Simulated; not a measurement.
# Ga8NiZnHo2, PBE: a self-consistent calculation at fixed positions

Program: an electronic-structure code (development build), plane waves with its own PAW datasets. The cell is a crystal's, with a point defect. It was generated, and needn't be a real material.

## Input

Lengths are in Å, energies in eV and positions fractional. Keys for the starting density, mixing and convergence are left out.

```yaml
crystal:
  lattice:
    - [4.089201, 0.01717, 0.005393]
    - [2.01249, -7.59989, -0.023379]
    - [-0.008709, -0.022515, -6.568572]
  atoms:
    - { symbol: Ga, position: [0.551551, 0.985147, 0.983827] }
    - { symbol: Ga, position: [0.443446, 0.03237, 0.489654] }
    - { symbol: Ga, position: [0.32825, 0.347976, 0.940085] }
    - { symbol: Ga, position: [0.754723, 0.642225, 0.469085] }
    - { symbol: Ga, position: [0.686282, 0.668348, 0.043189] }
    - { symbol: Ga, position: [0.262087, 0.377952, 0.5325] }
    - { symbol: Ni, position: [0.788628, 0.449494, 0.76668] }
    - { symbol: Zn, position: [0.208504, 0.562486, 0.27237] }
    - { symbol: Ho, position: [0.118586, 0.780554, 0.757779] }
    - { symbol: Ho, position: [0.877613, 0.243343, 0.208258] }
    - { symbol: Ga, position: [0.948823, 0.138809, 0.771807] }
    - { symbol: Ga, position: [0.064248, 0.839815, 0.22872] }
kpoints:
  mp_grid: { grid: [5, 3, 3], shift: [0.0, 0.5, 0.5] }
magnetization:
  spin_polarized: false
scf:
  occupations: { method: fermi_dirac }
  lower_state_search: "off"
hamiltonian:
  pseudopotentials: { kind: paw }
  xc: pbe
basis:
  ecutwfc: 420
```

## Result

- Free energy: -62059.5448 eV per cell, -5171.6287 eV per atom (its zero depends on the PAW datasets)
- Energy extrapolated to zero smearing: -62058.8868 eV per cell
- Valence electrons: 176
- k-points at the start of the run: 23
- Spin: not polarised

Electrons near each atom are the smooth valence density's integral over a sphere (radii in Å: Ga 1.40, Ni 1.38, Zn 1.40, Ho 1.40). The spheres may overlap, only waves up to 11 Å⁻¹ are summed, and the values aren't ionic charges.

| Atom | Electrons |
|---|---|
| Ga 1 | 12.18 |
| Ga 2 | 11.93 |
| Ga 3 | 12.25 |
| Ga 4 | 12.32 |
| Ga 5 | 12.30 |
| Ga 6 | 12.33 |
| Ni 7 | 17.87 |
| Zn 8 | 12.03 |
| Ho 9 | 19.10 |
| Ho 10 | 19.03 |
| Ga 11 | 12.18 |
| Ga 12 | 12.35 |

Long-wave Fourier components of the smooth valence density, as its integral over the cell times exp(-iG·r), in electrons:

| h k l | d, Å | Re | Im |
|---|---|---|---|
| 0 1 0 | 7.608 | -13.2 | -0.06 |
| 0 0 1 | 6.568 | 8.42 | 8.30 |
| 0 1 1 | 4.989 | 7.15 | -4.23 |
| 0 1 -1 | 4.955 | 3.77 | 1.26 |
| 1 0 0 | 3.957 | 19.7 | 5.11 |
| 1 1 0 | 3.941 | -2.00 | -3.13 |
| 0 2 0 | 3.804 | -8.46 | 5.00 |
| 1 0 -1 | 3.396 | -0.99 | 11.0 |
| 1 0 1 | 3.383 | -2.60 | 12.6 |
| 1 1 -1 | 3.380 | 2.52 | -3.79 |
| 1 1 1 | 3.378 | 16.6 | -0.54 |
| 0 2 1 | 3.302 | -23.4 | 16.6 |
| 0 0 2 | 3.284 | -16.1 | 4.25 |
| 0 2 -1 | 3.282 | 2.64 | -1.74 |

This state isn't known to be the ground state.
